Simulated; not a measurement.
# Pt2S4Cl4Mg2, r2SCAN: a self-consistent calculation at fixed positions

Program: an electronic-structure code (development build), plane waves with its own PAW datasets. The cell is a stack of two films. It was generated, and needn't be a real material.

## Input

Lengths are in Å, energies in eV and positions fractional. Keys for the starting density, mixing and convergence are left out.

```yaml
crystal:
  lattice:
    - [3.405207, 0.033607, -0.031399]
    - [1.673498, -2.870164, -0.017631]
    - [-0.197764, 0.014046, 22.485382]
  atoms:
    - { symbol: Pt, position: [0.687354, 0.177859, 0.108094] }
    - { symbol: Pt, position: [0.688034, 0.184615, 0.328515] }
    - { symbol: S, position: [0.994293, 0.518651, 0.166372] }
    - { symbol: S, position: [0.978926, 0.541025, 0.387578] }
    - { symbol: S, position: [0.317395, 0.878631, 0.056289] }
    - { symbol: S, position: [0.323255, 0.879685, 0.27748] }
    - { symbol: Cl, position: [0.942996, 0.527181, 0.537361] }
    - { symbol: Cl, position: [0.588906, 0.218133, 0.805565] }
    - { symbol: Cl, position: [0.258388, 0.895525, 0.634936] }
    - { symbol: Cl, position: [0.921043, 0.552618, 0.898614] }
    - { symbol: Mg, position: [0.611004, 0.209166, 0.58932] }
    - { symbol: Mg, position: [0.263369, 0.872502, 0.851021] }
kpoints:
  mp_grid: { grid: [6, 6, 1], shift: [0.0, 0.5, 0.0] }
magnetization:
  spin_polarized: false
scf:
  occupations: { method: fermi_dirac }
  lower_state_search: "off"
hamiltonian:
  pseudopotentials: { kind: paw }
  xc: r2scan
basis:
  ecutwfc: 500
```

## Result

- Free energy: -36893.9425 eV per cell, -3074.4952 eV per atom (its zero depends on the PAW datasets)
- Energy extrapolated to zero smearing: -36893.9415 eV per cell
- Valence electrons: 108
- k-points at the start of the run: 18
- Spin: not polarised

Electrons near each atom are the smooth valence density's integral over a sphere (radii in Å: Pt 1.40, S 1.32, Cl 1.28, Mg 1.40). The spheres may overlap, only waves up to 11 Å⁻¹ are summed, and the values aren't ionic charges.

| Atom | Electrons |
|---|---|
| Pt 1 | 17.65 |
| Pt 2 | 17.66 |
| S 3 | 5.58 |
| S 4 | 5.56 |
| S 5 | 5.74 |
| S 6 | 5.78 |
| Cl 7 | 6.49 |
| Cl 8 | 6.55 |
| Cl 9 | 6.53 |
| Cl 10 | 6.52 |
| Mg 11 | 10.12 |
| Mg 12 | 10.27 |

Long-wave Fourier components of the smooth valence density, as its integral over the cell times exp(-iG·r), in electrons:

| h k l | d, Å | Re | Im |
|---|---|---|---|
| 0 0 1 | 22.483 | 2.53 | -13.0 |
| 0 0 2 | 11.241 | -5.51 | -1.99 |
| 0 0 3 | 7.494 | -3.22 | 4.87 |
| 0 0 4 | 5.621 | -41.0 | -39.9 |
| 0 0 5 | 4.497 | -12.7 | 6.53 |
| 0 0 6 | 3.747 | 2.93 | 7.26 |
| 0 0 7 | 3.212 | 3.83 | -1.38 |
| 1 0 0 | 2.958 | -8.11 | 14.3 |
| 1 0 -1 | 2.939 | -15.0 | -4.06 |
| 1 0 1 | 2.928 | 14.8 | -3.82 |
| 1 1 0 | 2.907 | 14.9 | 11.5 |
| 1 1 -1 | 2.889 | -6.15 | -1.75 |
| 0 1 0 | 2.886 | 10.9 | -16.0 |
| 1 1 1 | 2.877 | 12.3 | -7.71 |

This state isn't known to be the ground state.
